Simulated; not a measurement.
# Tl2Na2Ti2Cl, HSE06: a self-consistent calculation at fixed positions

Program: an electronic-structure code (development build), plane waves with its own PAW datasets. The cell is a known structure type with other elements put in, at an estimated volume. It was generated, and needn't be a real material.

## Input

Lengths are in Å, energies in eV and positions fractional. Keys for the starting density, mixing and convergence are left out.

```yaml
crystal:
  lattice:
    - [0.0, 4.34014016, 0.0]
    - [4.34014016, 0.0, 0.0]
    - [2.17007058, 2.17007058, -8.65285907]
  atoms:
    - { symbol: Tl, position: [0.12149, 0.12149, 0.75702] }
    - { symbol: Tl, position: [0.87851, 0.87851, 0.24298] }
    - { symbol: Na, position: [0.3188, 0.3188, 0.3624] }
    - { symbol: Na, position: [0.6812, 0.6812, 0.6376] }
    - { symbol: Ti, position: [0.5, 0.0, 0.0] }
    - { symbol: Ti, position: [0.0, 0.5, 0.0] }
    - { symbol: Cl, position: [0.5, 0.5, 0.0] }
kpoints:
  mp_grid: { grid: [3, 3, 1], shift: [0, 0, 0] }
magnetization:
  spin_polarized: false
scf:
  occupations: { method: fermi_dirac, width: 0.0589 }
hamiltonian:
  pseudopotentials: { kind: paw }
  xc: hse06
basis:
  ecutwfc: 420
```

## Result

The hybrid ran on the mesh above. Its free energy and density were then corrected to a 4×4×2 mesh, by adding the change that a PBE run showed between the two meshes.

- Free energy: -31946.9352 eV per cell, -4563.8479 eV per atom (its zero depends on the PAW datasets)
- Valence electrons: 75
- k-points at the start of the run: 4
- Spin: not polarised

Electrons near each atom are the smooth valence density's integral over a sphere (radii in Å: Tl 1.40, Na 1.40, Ti 1.40, Cl 1.28). The spheres may overlap, only waves up to 11 Å⁻¹ are summed, and the values aren't ionic charges.

| Atom | Electrons |
|---|---|
| Tl 1 | 11.38 |
| Tl 2 | 11.38 |
| Na 3 | 8.25 |
| Na 4 | 8.25 |
| Ti 5 | 11.21 |
| Ti 6 | 11.21 |
| Cl 7 | 6.85 |

Long-wave Fourier components of the smooth valence density, as its integral over the cell times exp(-iG·r), in electrons:

| h k l | d, Å | Re | Im |
|---|---|---|---|
| 0 0 1 | 8.653 | 18.7 | 0.00 |
| 0 0 2 | 4.326 | 2.02 | 0.00 |
| 0 1 0 | 4.210 | 2.34 | 0.00 |
| 0 1 1 | 4.210 | 2.34 | 0.00 |
| 1 0 0 | 4.210 | 2.34 | 0.00 |
| 1 0 1 | 4.210 | 2.34 | 0.00 |
| 0 1 2 | 3.468 | -1.06 | 0.00 |
| 0 1 -1 | 3.468 | -1.07 | 0.00 |
| 1 0 2 | 3.468 | -1.06 | 0.00 |
| 1 0 -1 | 3.468 | -1.07 | 0.00 |
| 1 -1 0 | 3.069 | 16.3 | 0.00 |
| 1 1 1 | 3.069 | 16.3 | 0.00 |
| 1 1 2 | 2.892 | -18.6 | 0.00 |
| 1 -1 1 | 2.892 | -18.7 | 0.00 |

This state isn't known to be the ground state.
